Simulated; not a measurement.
# Te2SbAg, a composed functional: a self-consistent calculation at fixed positions

Program: an electronic-structure code (development build), plane waves with its own PAW datasets. The cell is strained, with displaced atoms. It was generated, and needn't be a real material.

## Input

Lengths are in Å, energies in eV and positions fractional. Keys for the starting density, mixing and convergence are left out.

```yaml
crystal:
  lattice:
    - [4.290022, -0.076628, -0.017372]
    - [-0.076628, 4.257095, 0.021154]
    - [-0.024568, 0.029916, 6.146713]
  atoms:
    - { symbol: Te, position: [0.008873, 0.974451, 0.007864] }
    - { symbol: Te, position: [0.52776, 0.518564, 0.512595] }
    - { symbol: Sb, position: [0.099325, 0.083649, 0.474713] }
    - { symbol: Ag, position: [0.511972, 0.49756, 0.999036] }
kpoints:
  mp_grid: { grid: [4, 4, 3], shift: [0.0, 0.0, 0.5] }
magnetization:
  spin_polarized: false
scf:
  occupations: { method: fermi_dirac }
  lower_state_search: "off"
hamiltonian:
  pseudopotentials: { kind: paw }
  xc: { exchange: rpw86, correlation: none }
basis:
  ecutwfc: 420
```

## Result

- Free energy: -27937.0813 eV per cell, -6984.2703 eV per atom (its zero depends on the PAW datasets)
- Energy extrapolated to zero smearing: -27937.0662 eV per cell
- Valence electrons: 66
- k-points at the start of the run: 26
- Spin: not polarised

Electrons near each atom are the smooth valence density's integral over a sphere (radii in Å: Te 1.40, Sb 1.40, Ag 1.40). The spheres may overlap, only waves up to 11 Å⁻¹ are summed, and the values aren't ionic charges.

| Atom | Electrons |
|---|---|
| Te 1 | 14.11 |
| Te 2 | 14.20 |
| Sb 3 | 13.12 |
| Ag 4 | 17.96 |

Long-wave Fourier components of the smooth valence density, as the integral over the cell of the density times exp(-iG·r), in electrons:

| h k l | d, Å | Re | Im |
|---|---|---|---|
| 0 0 1 | 6.146 | 4.51 | -1.51 |
| 1 0 0 | 4.288 | -6.03 | -3.95 |
| 0 1 0 | 4.255 | -5.70 | -2.51 |
| 1 0 -1 | 3.530 | 0.24 | 7.08 |
| 0 1 1 | 3.514 | -2.22 | 2.38 |
| 1 0 1 | 3.504 | -1.94 | 1.64 |
| 0 1 -1 | 3.483 | -0.69 | 7.92 |
| 1 -1 0 | 3.076 | 40.7 | -4.65 |
| 0 0 2 | 3.073 | 40.4 | 0.50 |
| 1 1 0 | 2.968 | 34.4 | -10.5 |
| 1 -1 -1 | 2.764 | 3.65 | -0.66 |
| 1 -1 1 | 2.737 | 3.27 | -2.56 |
| 1 1 1 | 2.674 | 7.60 | 9.58 |
| 1 1 -1 | 2.671 | 9.42 | 10.0 |

This state isn't known to be the ground state.
